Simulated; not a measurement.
# Sr2, a composed functional: a self-consistent calculation at fixed positions

Program: an electronic-structure code (development build), plane waves with its own PAW datasets. The cell matches entry 9008515 of the Crystallography Open Database, at 0.982 times its volume per atom.

## Input

Lengths are in Å, energies in eV and positions fractional. Keys for the starting density, mixing and convergence are left out.

```yaml
crystal:
  lattice:
    - [4.29451706, 0.0, 0.0]
    - [-2.14725853, 3.71916112, 0.0]
    - [0.0, 0.0, 7.01835427]
  atoms:
    - { symbol: Sr, position: [0.33333, 0.66667, 0.25] }
    - { symbol: Sr, position: [0.66666, 0.33333, 0.75] }
kpoints:
  mp_grid: { grid: [5, 5, 3], shift: [0.0, 0.0, 0.0] }
magnetization:
  spin_polarized: false
scf:
  occupations: { method: fermi_dirac }
  lower_state_search: "off"
hamiltonian:
  pseudopotentials: { kind: paw }
  xc: { exchange: { b88: 0.14, rpbe: 0.86 }, correlation: pbe }
basis:
  ecutwfc: 420
```

## Result

- Free energy: -7103.8809 eV per cell, -3551.9405 eV per atom (its zero depends on the PAW datasets)
- Energy extrapolated to zero smearing: -7103.8370 eV per cell
- Valence electrons: 20
- k-points at the start of the run: 10
- Spin: not polarised

Electrons near each atom are the smooth valence density's integral over a sphere (radii in Å: Sr 1.40). The spheres may overlap, only waves up to 11 Å⁻¹ are summed, and the values aren't ionic charges.

| Atom | Electrons |
|---|---|
| Sr 1 | 7.95 |
| Sr 2 | 7.95 |

Long-wave Fourier components of the smooth valence density, as its integral over the cell times exp(-iG·r), in electrons:

| h k l | d, Å | Re | Im |
|---|---|---|---|
| 1 0 0 | 3.719 | -5.58 | 0.00 |
| 1 -1 0 | 3.719 | -5.58 | 0.00 |
| 0 1 0 | 3.719 | -5.58 | 0.00 |
| 0 0 2 | 3.509 | -10.7 | 0.00 |
| 1 0 1 | 3.286 | -8.75 | 0.00 |
| 1 0 -1 | 3.286 | 8.75 | 0.00 |
| 1 -1 1 | 3.286 | 8.75 | 0.00 |
| 1 -1 -1 | 3.286 | -8.75 | 0.00 |
| 0 1 1 | 3.286 | 8.75 | 0.00 |
| 0 1 -1 | 3.286 | -8.75 | 0.00 |
| 1 0 2 | 2.552 | 3.79 | 0.00 |
| 1 0 -2 | 2.552 | 3.79 | 0.00 |
| 1 -1 2 | 2.552 | 3.79 | 0.00 |
| 1 -1 -2 | 2.552 | 3.79 | 0.00 |

This state isn't known to be the ground state.
